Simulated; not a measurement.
# In4As4Ga2, r2SCAN: a self-consistent calculation at fixed positions

Program: an electronic-structure code (development build), plane waves with its own PAW datasets. The cell is a known structure type with other elements put in, then strained and with its atoms displaced. It was generated, and needn't be a real material.

## Input

Lengths are in Å, energies in eV and positions fractional. Keys for the starting density, mixing and convergence are left out.

```yaml
crystal:
  lattice:
    - [4.037881, -0.105868, 0.117094]
    - [-2.110625, 3.552788, -0.109535]
    - [0.500363, -0.251587, 17.252037]
  atoms:
    - { symbol: In, position: [0.362021, 0.561273, 0.186927] }
    - { symbol: In, position: [0.726901, 0.394037, 0.68625] }
    - { symbol: In, position: [0.41269, 0.660325, 0.341593] }
    - { symbol: In, position: [0.751725, 0.381577, 0.826193] }
    - { symbol: As, position: [0.343807, 0.651213, 0.618562] }
    - { symbol: As, position: [0.688273, 0.403699, 0.107041] }
    - { symbol: As, position: [0.395938, 0.626459, 0.891955] }
    - { symbol: As, position: [0.692727, 0.366316, 0.397994] }
    - { symbol: Ga, position: [0.925828, 0.935358, 0.979556] }
    - { symbol: Ga, position: [0.051965, 0.94926, 0.512987] }
kpoints:
  mp_grid: { grid: [5, 5, 1], shift: [0.0, 0.5, 0.0] }
magnetization:
  spin_polarized: false
scf:
  occupations: { method: fermi_dirac }
  lower_state_search: "off"
hamiltonian:
  pseudopotentials: { kind: paw }
  xc: r2scan
basis:
  ecutwfc: 500
```

## Result

- Free energy: -49483.1919 eV per cell, -4948.3192 eV per atom (its zero depends on the PAW datasets)
- Energy extrapolated to zero smearing: -49483.1407 eV per cell
- Valence electrons: 138
- k-points at the start of the run: 13
- Spin: not polarised

Electrons near each atom are the smooth valence density's integral over a sphere (radii in Å: In 1.40, As 1.40, Ga 1.40). The spheres may overlap, only waves up to 11 Å⁻¹ are summed, and the values aren't ionic charges.

| Atom | Electrons |
|---|---|
| In 1 | 11.73 |
| In 2 | 11.74 |
| In 3 | 11.72 |
| In 4 | 11.80 |
| As 5 | 14.20 |
| As 6 | 14.23 |
| As 7 | 14.36 |
| As 8 | 14.28 |
| Ga 9 | 11.75 |
| Ga 10 | 11.62 |

Long-wave Fourier components of the smooth valence density, as its integral over the cell times exp(-iG·r), in electrons:

| h k l | d, Å | Re | Im |
|---|---|---|---|
| 0 0 1 | 17.226 | -0.82 | 4.53 |
| 0 0 2 | 8.613 | 6.83 | 4.15 |
| 0 0 3 | 5.742 | 0.62 | 1.89 |
| 0 0 4 | 4.306 | -35.0 | 9.16 |
| 1 -1 0 | 3.571 | 0.04 | -1.55 |
| 1 -1 1 | 3.542 | 8.84 | -1.78 |
| 0 1 0 | 3.495 | -38.0 | 8.62 |
| 1 -1 -1 | 3.453 | 7.30 | 12.2 |
| 0 0 5 | 3.445 | 1.20 | 5.76 |
| 0 1 -1 | 3.444 | -1.97 | -3.39 |
| 1 0 0 | 3.416 | -18.8 | 11.7 |
| 0 1 1 | 3.408 | -5.28 | 0.88 |
| 1 -1 2 | 3.376 | 14.4 | -7.23 |
| 1 0 1 | 3.373 | -2.82 | 16.1 |

This state isn't known to be the ground state.
